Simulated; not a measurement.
# Pr2Co2AlC, PBE: a self-consistent calculation at fixed positions

Program: an electronic-structure code (development build), plane waves with its own PAW datasets. The cell is strained, with displaced atoms. It was generated, and needn't be a real material.

## Input

Lengths are in Å, energies in eV and positions fractional. Keys for the starting density, mixing and convergence are left out.

```yaml
crystal:
  lattice:
    - [-2.04174, 3.124165, 4.508416]
    - [4.050652, -0.010989, -0.007728]
    - [2.025465, 2.848365, -4.325311]
  atoms:
    - { symbol: Pr, position: [0.153848, 0.649786, 0.794178] }
    - { symbol: Pr, position: [0.813756, 0.31105, 0.198325] }
    - { symbol: Co, position: [0.270326, 0.995957, 0.267599] }
    - { symbol: Co, position: [0.703147, 0.026231, 0.717561] }
    - { symbol: Al, position: [0.442216, 0.479254, 0.445108] }
    - { symbol: C, position: [0.015893, 0.95475, 0.011959] }
kpoints:
  mp_grid: { grid: [4, 5, 4], shift: [0.5, 0.0, 0.0] }
magnetization:
  spin_polarized: false
scf:
  occupations: { method: fermi_dirac }
  lower_state_search: "off"
hamiltonian:
  pseudopotentials: { kind: paw }
  xc: pbe
basis:
  ecutwfc: 420
```

## Result

- Free energy: -24909.7704 eV per cell, -4151.6284 eV per atom (its zero depends on the PAW datasets)
- Energy extrapolated to zero smearing: -24909.3403 eV per cell
- Valence electrons: 67
- k-points at the start of the run: 40
- Spin: not polarised

Electrons near each atom are the smooth valence density's integral over a sphere (radii in Å: Pr 1.40, Co 1.39, Al 1.40, C 1.06). The spheres may overlap, only waves up to 11 Å⁻¹ are summed, and the values aren't ionic charges.

| Atom | Electrons |
|---|---|
| Pr 1 | 10.50 |
| Pr 2 | 10.49 |
| Co 3 | 17.88 |
| Co 4 | 16.99 |
| Al 5 | 2.43 |
| C 6 | 4.44 |

Long-wave Fourier components of the smooth valence density, as its integral over the cell times exp(-iG·r), in electrons:

| h k l | d, Å | Re | Im |
|---|---|---|---|
| 1 0 0 | 5.085 | 4.31 | -0.60 |
| 0 0 1 | 4.806 | 2.38 | -0.92 |
| 1 0 -1 | 4.407 | 22.3 | 0.10 |
| 1 -1 -1 | 3.686 | 24.7 | 2.38 |
| 0 1 0 | 3.676 | 22.2 | -2.15 |
| 1 -1 0 | 3.359 | -17.7 | -1.80 |
| 0 1 1 | 3.343 | -10.9 | -0.88 |
| 1 0 1 | 2.982 | -9.83 | -1.74 |
| 2 -1 -1 | 2.721 | 0.70 | -1.99 |
| 1 1 0 | 2.704 | 4.52 | 1.61 |
| 2 0 -1 | 2.701 | -13.3 | -2.72 |
| 0 1 -1 | 2.625 | 2.56 | 1.97 |
| 1 -1 -2 | 2.624 | 9.44 | -1.09 |
| 1 0 -2 | 2.574 | -8.37 | -0.26 |

This state isn't known to be the ground state.
